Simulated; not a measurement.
# Ir2Nb2, HSE06: a self-consistent calculation at fixed positions

Program: an electronic-structure code (development build), plane waves with its own PAW datasets. The cell is a known structure type with other elements put in, at an estimated volume. It was generated, and needn't be a real material.

## Input

Lengths are in Å, energies in eV and positions fractional. Keys for the starting density, mixing and convergence are left out.

```yaml
crystal:
  lattice:
    - [4.117421, 0.0, 0.0]
    - [0.0, 4.117421, 0.0]
    - [0.0, 0.0, 3.837811]
  atoms:
    - { symbol: Ir, position: [0.5, 0.5, 0.0] }
    - { symbol: Ir, position: [0.0, 0.0, 0.0] }
    - { symbol: Nb, position: [0.0, 0.5, 0.5] }
    - { symbol: Nb, position: [0.5, 0.0, 0.5] }
kpoints:
  mp_grid: { grid: [3, 3, 3], shift: [0, 0, 0] }
magnetization:
  spin_polarized: false
scf:
  occupations: { method: fermi_dirac, width: 0.0219 }
hamiltonian:
  pseudopotentials: { kind: paw }
  xc: hse06
basis:
  ecutwfc: 420
```

## Result

The hybrid ran on the mesh above. Its free energy and density were then corrected to a 5×5×5 mesh, by adding the change that a PBE run showed between the two meshes.

- Free energy: -32984.9501 eV per cell, -8246.2375 eV per atom (its zero depends on the PAW datasets)
- Valence electrons: 60
- k-points at the start of the run: 6
- Spin: not polarised

Electrons near each atom are the smooth valence density's integral over a sphere (radii in Å: Ir 1.40, Nb 1.40). The spheres may overlap, only waves up to 11 Å⁻¹ are summed, and the values aren't ionic charges.

| Atom | Electrons |
|---|---|
| Ir 1 | 16.12 |
| Ir 2 | 16.12 |
| Nb 3 | 11.39 |
| Nb 4 | 11.39 |

Long-wave Fourier components of the smooth valence density, as its integral over the cell times exp(-iG·r), in electrons:

| h k l | d, Å | Re | Im |
|---|---|---|---|
| 0 0 1 | 3.838 | 7.27 | 0.00 |
| 1 1 0 | 2.912 | 6.38 | 0.00 |
| 1 -1 0 | 2.912 | 6.38 | 0.00 |
| 1 1 1 | 2.320 | 23.9 | 0.00 |
| 1 1 -1 | 2.320 | 23.9 | 0.00 |
| 1 -1 1 | 2.320 | 23.9 | 0.00 |
| 1 -1 -1 | 2.320 | 23.9 | 0.00 |
| 0 2 0 | 2.059 | 19.5 | 0.00 |
| 2 0 0 | 2.059 | 19.5 | 0.00 |
| 0 0 2 | 1.919 | 17.1 | 0.00 |
| 0 2 1 | 1.814 | 3.29 | 0.00 |
| 0 2 -1 | 1.814 | 3.29 | 0.00 |
| 2 0 1 | 1.814 | 3.29 | 0.00 |
| 2 0 -1 | 1.814 | 3.29 | 0.00 |

This state isn't known to be the ground state.
